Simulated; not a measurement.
# Nb2P2S2, a composed functional: a self-consistent calculation at fixed positions

Program: an electronic-structure code (development build), plane waves with its own PAW datasets. The cell is strained, with displaced atoms. It was generated, and needn't be a real material.

## Input

Lengths are in Å, energies in eV and positions fractional. Keys for the starting density, mixing and convergence are left out.

```yaml
crystal:
  lattice:
    - [0.046468, 0.081847, 4.756539]
    - [3.522666, 0.035077, 0.033811]
    - [1.798703, 5.939129, -2.258471]
  atoms:
    - { symbol: Nb, position: [0.593502, 0.875979, 0.24077] }
    - { symbol: Nb, position: [0.407163, 0.131161, 0.749859] }
    - { symbol: P, position: [0.206148, 0.539332, 0.999052] }
    - { symbol: P, position: [0.739798, 0.496274, 0.990909] }
    - { symbol: S, position: [0.207361, 0.782131, 0.416555] }
    - { symbol: S, position: [0.778303, 0.212636, 0.574035] }
kpoints:
  mp_grid: { grid: [4, 5, 3], shift: [0.0, 0.5, 0.0] }
magnetization:
  spin_polarized: false
scf:
  occupations: { method: fermi_dirac }
  lower_state_search: "off"
hamiltonian:
  pseudopotentials: { kind: paw }
  xc:
    exchange: { pbe: { weight: 1.0, kappa: 0.755, mu: 0.1505 } }
    correlation: lyp
basis:
  ecutwfc: 420
```

## Result

- Free energy: -12277.6137 eV per cell, -2046.2689 eV per atom (its zero depends on the PAW datasets)
- Energy extrapolated to zero smearing: -12277.5722 eV per cell
- Valence electrons: 48
- k-points at the start of the run: 31
- Spin: not polarised

Electrons near each atom are the smooth valence density's integral over a sphere (radii in Å: Nb 1.40, P 1.39, S 1.32). The spheres may overlap, only waves up to 11 Å⁻¹ are summed, and the values aren't ionic charges.

| Atom | Electrons |
|---|---|
| Nb 1 | 11.40 |
| Nb 2 | 11.45 |
| P 3 | 4.78 |
| P 4 | 4.98 |
| S 5 | 5.44 |
| S 6 | 5.46 |

Long-wave Fourier components of the smooth valence density, as its integral over the cell times exp(-iG·r), in electrons:

| h k l | d, Å | Re | Im |
|---|---|---|---|
| 0 0 1 | 5.959 | -0.24 | 0.01 |
| 1 0 0 | 4.468 | -13.3 | 0.22 |
| 1 0 -1 | 4.364 | -7.72 | 0.49 |
| 0 1 1 | 3.395 | 8.64 | 0.53 |
| 0 1 0 | 3.359 | 7.58 | 0.27 |
| 1 0 1 | 3.101 | 3.81 | -0.02 |
| 1 0 -2 | 2.998 | 7.55 | -0.55 |
| 0 0 2 | 2.979 | -6.91 | -0.39 |
| 1 1 0 | 2.856 | -7.54 | 0.60 |
| 1 -1 -1 | 2.805 | -8.49 | -0.07 |
| 0 1 2 | 2.661 | -13.0 | -0.37 |
| 1 1 1 | 2.613 | -6.21 | -0.35 |
| 0 1 -1 | 2.610 | -12.8 | 0.80 |
| 1 -1 0 | 2.542 | -6.00 | -0.29 |

This state isn't known to be the ground state.
